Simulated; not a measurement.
# La2Pb2Si2, r2SCAN: a self-consistent calculation at fixed positions

Program: an electronic-structure code (development build), plane waves with its own PAW datasets. The cell is a known structure type with other elements put in, at an estimated volume. It was generated, and needn't be a real material.

## Input

Lengths are in Å, energies in eV and positions fractional. Keys for the starting density, mixing and convergence are left out.

```yaml
crystal:
  lattice:
    - [4.692423, 0.0, 0.0]
    - [-2.346211, 4.063759, 0.0]
    - [0.0, 0.0, 8.971164]
  atoms:
    - { symbol: La, position: [0.0, 0.0, 0.0] }
    - { symbol: La, position: [0.0, 0.0, 0.5] }
    - { symbol: Pb, position: [0.3333, 0.6667, 0.25] }
    - { symbol: Pb, position: [0.6666, 0.3333, 0.75] }
    - { symbol: Si, position: [0.3333, 0.6667, 0.75] }
    - { symbol: Si, position: [0.6666, 0.3333, 0.25] }
kpoints:
  mp_grid: { grid: [5, 5, 2], shift: [0.0, 0.0, 0.5] }
magnetization:
  spin_polarized: false
scf:
  occupations: { method: gaussian, width: 0.1528 }
  lower_state_search: "off"
hamiltonian:
  pseudopotentials: { kind: paw }
  xc: r2scan
basis:
  ecutwfc: 500
```

## Result

- Free energy: -37651.2696 eV per cell, -6275.2116 eV per atom (its zero depends on the PAW datasets)
- Energy extrapolated to zero smearing: -37651.2387 eV per cell
- Valence electrons: 58
- k-points at the start of the run: 9
- Spin: not polarised

Electrons near each atom are the smooth valence density's integral over a sphere (radii in Å: La 1.40, Pb 1.40, Si 1.40). The spheres may overlap, only waves up to 11 Å⁻¹ are summed, and the values aren't ionic charges.

| Atom | Electrons |
|---|---|
| La 1 | 8.12 |
| La 2 | 8.12 |
| Pb 3 | 12.23 |
| Pb 4 | 12.23 |
| Si 5 | 3.18 |
| Si 6 | 3.18 |

Long-wave Fourier components of the smooth valence density, as its integral over the cell times exp(-iG·r), in electrons:

| h k l | d, Å | Re | Im |
|---|---|---|---|
| 0 0 2 | 4.486 | -11.9 | 0.00 |
| 0 1 0 | 4.064 | 0.10 | 0.00 |
| 1 -1 0 | 4.064 | 0.10 | 0.00 |
| 1 0 0 | 4.064 | 0.10 | 0.00 |
| 0 1 1 | 3.702 | 12.7 | 0.00 |
| 0 1 -1 | 3.702 | -12.7 | 0.00 |
| 1 -1 1 | 3.702 | 12.7 | 0.00 |
| 1 -1 -1 | 3.702 | -12.7 | 0.00 |
| 1 0 1 | 3.702 | -12.7 | 0.00 |
| 1 0 -1 | 3.702 | 12.7 | 0.00 |
| 0 1 2 | 3.012 | 16.4 | 0.00 |
| 0 1 -2 | 3.012 | 16.4 | 0.00 |
| 1 -1 2 | 3.012 | 16.4 | 0.00 |
| 1 -1 -2 | 3.012 | 16.4 | 0.00 |

This state isn't known to be the ground state.
